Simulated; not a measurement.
# Bi4S6, r2SCAN: a self-consistent calculation at fixed positions

Program: an electronic-structure code (development build), plane waves with its own PAW datasets. The cell is a known structure type with other elements put in, at an estimated volume. It was generated, and needn't be a real material.

## Input

Lengths are in Å, energies in eV and positions fractional. Keys for the starting density, mixing and convergence are left out.

```yaml
crystal:
  lattice:
    - [0.0, 3.774299, 0.0]
    - [6.764393, -1.887149, 0.0]
    - [0.821057, 0.0, -9.384718]
  atoms:
    - { symbol: Bi, position: [0.205, 0.41, 0.855] }
    - { symbol: Bi, position: [0.795, 0.59, 0.145] }
    - { symbol: Bi, position: [0.615, 0.23, 0.555] }
    - { symbol: Bi, position: [0.385, 0.77, 0.445] }
    - { symbol: S, position: [0.032, 0.064, 0.718] }
    - { symbol: S, position: [0.968, 0.936, 0.282] }
    - { symbol: S, position: [0.78, 0.56, 0.663] }
    - { symbol: S, position: [0.22, 0.44, 0.337] }
    - { symbol: S, position: [0.375, 0.75, 0.966] }
    - { symbol: S, position: [0.625, 0.25, 0.034] }
kpoints:
  mp_grid: { grid: [5, 3, 2], shift: [0.0, 0.0, 0.0] }
magnetization:
  spin_polarized: false
scf:
  occupations: { method: fermi_dirac }
  lower_state_search: "off"
hamiltonian:
  pseudopotentials: { kind: paw }
  xc: r2scan
basis:
  ecutwfc: 500
```

## Result

- Free energy: -55081.4995 eV per cell, -5508.1500 eV per atom (its zero depends on the PAW datasets)
- Energy extrapolated to zero smearing: -55081.4992 eV per cell
- Valence electrons: 96
- k-points at the start of the run: 16
- Spin: not polarised

Electrons near each atom are the smooth valence density's integral over a sphere (radii in Å: Bi 1.40, S 1.32). The spheres may overlap, only waves up to 11 Å⁻¹ are summed, and the values aren't ionic charges.

| Atom | Electrons |
|---|---|
| Bi 1 | 12.79 |
| Bi 2 | 12.79 |
| Bi 3 | 12.78 |
| Bi 4 | 12.78 |
| S 5 | 5.29 |
| S 6 | 5.29 |
| S 7 | 5.39 |
| S 8 | 5.39 |
| S 9 | 5.31 |
| S 10 | 5.31 |

Long-wave Fourier components of the smooth valence density, as its integral over the cell times exp(-iG·r), in electrons:

| h k l | d, Å | Re | Im |
|---|---|---|---|
| 0 0 1 | 9.385 | -6.08 | 0.00 |
| 0 1 0 | 6.739 | -18.4 | 0.00 |
| 0 1 1 | 5.715 | 4.49 | 0.00 |
| 0 1 -1 | 5.261 | -28.4 | 0.00 |
| 0 0 2 | 4.692 | 7.54 | 0.00 |
| 0 1 2 | 4.019 | -1.10 | 0.00 |
| 0 1 -2 | 3.702 | 6.74 | 0.00 |
| 1 0 0 | 3.635 | -5.61 | 0.00 |
| 1 -1 0 | 3.635 | -5.61 | 0.00 |
| 1 0 1 | 3.416 | 15.7 | 0.00 |
| 1 -1 -1 | 3.416 | 15.7 | 0.00 |
| 0 2 0 | 3.369 | -6.87 | 0.00 |
| 1 -1 1 | 3.363 | 2.81 | 0.00 |
| 1 0 -1 | 3.363 | 2.80 | 0.00 |

This state isn't known to be the ground state.
